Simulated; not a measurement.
# Ti2N2Br2, B3LYP: a self-consistent calculation at fixed positions

Program: an electronic-structure code (development build), plane waves with its own PAW datasets. The cell matches entry 1537489 of the Crystallography Open Database, at 0.966 times its volume per atom.

## Input

Lengths are in Å, energies in eV and positions fractional. Keys for the starting density, mixing and convergence are left out.

```yaml
crystal:
  lattice:
    - [3.88164607, 0.0, 0.0]
    - [0.0, 3.31032154, 0.0]
    - [0.0, 0.0, 8.2357716]
  atoms:
    - { symbol: Ti, position: [0.0, 0.5, 0.08], spin: 1.0 }
    - { symbol: Ti, position: [0.5, 0.0, 0.92], spin: 1.0 }
    - { symbol: "N", position: [0.0, 0.0, 0.95] }
    - { symbol: "N", position: [0.5, 0.5, 0.05] }
    - { symbol: Br, position: [0.0, 0.0, 0.33] }
    - { symbol: Br, position: [0.5, 0.5, 0.67] }
kpoints:
  mp_grid: { grid: [3, 3, 1], shift: [0, 0, 0] }
magnetization:
  spin_polarized: true
scf:
  occupations: { method: fermi_dirac }
hamiltonian:
  pseudopotentials: { kind: paw }
  xc: b3lyp
basis:
  ecutwfc: 420
```

## Result

The hybrid ran on the mesh above. Its free energy and density were then corrected to a 5×5×3 mesh, by adding the change that a BLYP run showed between the two meshes.

- Free energy: -11377.6785 eV per cell, -1896.2798 eV per atom (its zero depends on the PAW datasets)
- Valence electrons: 48
- k-points at the start of the run: 4
- Spin: collinear, with every site's spin moment under 0.01 μB

Electrons near each atom are the smooth valence density's integral over a sphere (radii in Å: Ti 1.40, N 1.02, Br 1.40). The spheres may overlap, only waves up to 11 Å⁻¹ are summed, and the values aren't ionic charges.

| Atom | Electrons |
|---|---|
| Ti 1 | 11.73 |
| Ti 2 | 11.73 |
| N 3 | 5.14 |
| N 4 | 5.14 |
| Br 5 | 6.13 |
| Br 6 | 6.13 |

Long-wave Fourier components of the smooth valence density, as its integral over the cell times exp(-iG·r), in electrons:

| h k l | d, Å | Re | Im |
|---|---|---|---|
| 0 0 1 | 8.236 | 22.2 | 0.00 |
| 0 0 2 | 4.118 | 11.4 | 0.00 |
| 1 0 1 | 3.511 | 0.00 | -11.7 |
| 1 0 -1 | 3.511 | 0.00 | 11.7 |
| 0 1 1 | 3.071 | 0.00 | 3.89 |
| 0 1 -1 | 3.071 | 0.00 | -3.89 |
| 1 0 2 | 2.825 | 0.00 | -3.44 |
| 1 0 -2 | 2.825 | 0.00 | 3.44 |
| 0 0 3 | 2.745 | 9.63 | 0.00 |
| 0 1 2 | 2.580 | 0.00 | 17.7 |
| 0 1 -2 | 2.580 | 0.00 | -17.7 |
| 1 1 0 | 2.519 | -2.48 | 0.00 |
| 1 -1 0 | 2.519 | -2.48 | 0.00 |
| 1 1 1 | 2.409 | -6.53 | 0.00 |

This state isn't known to be the ground state. A hybrid can settle in a wrong state on a partly filled d or f shell, so these values are doubtful.
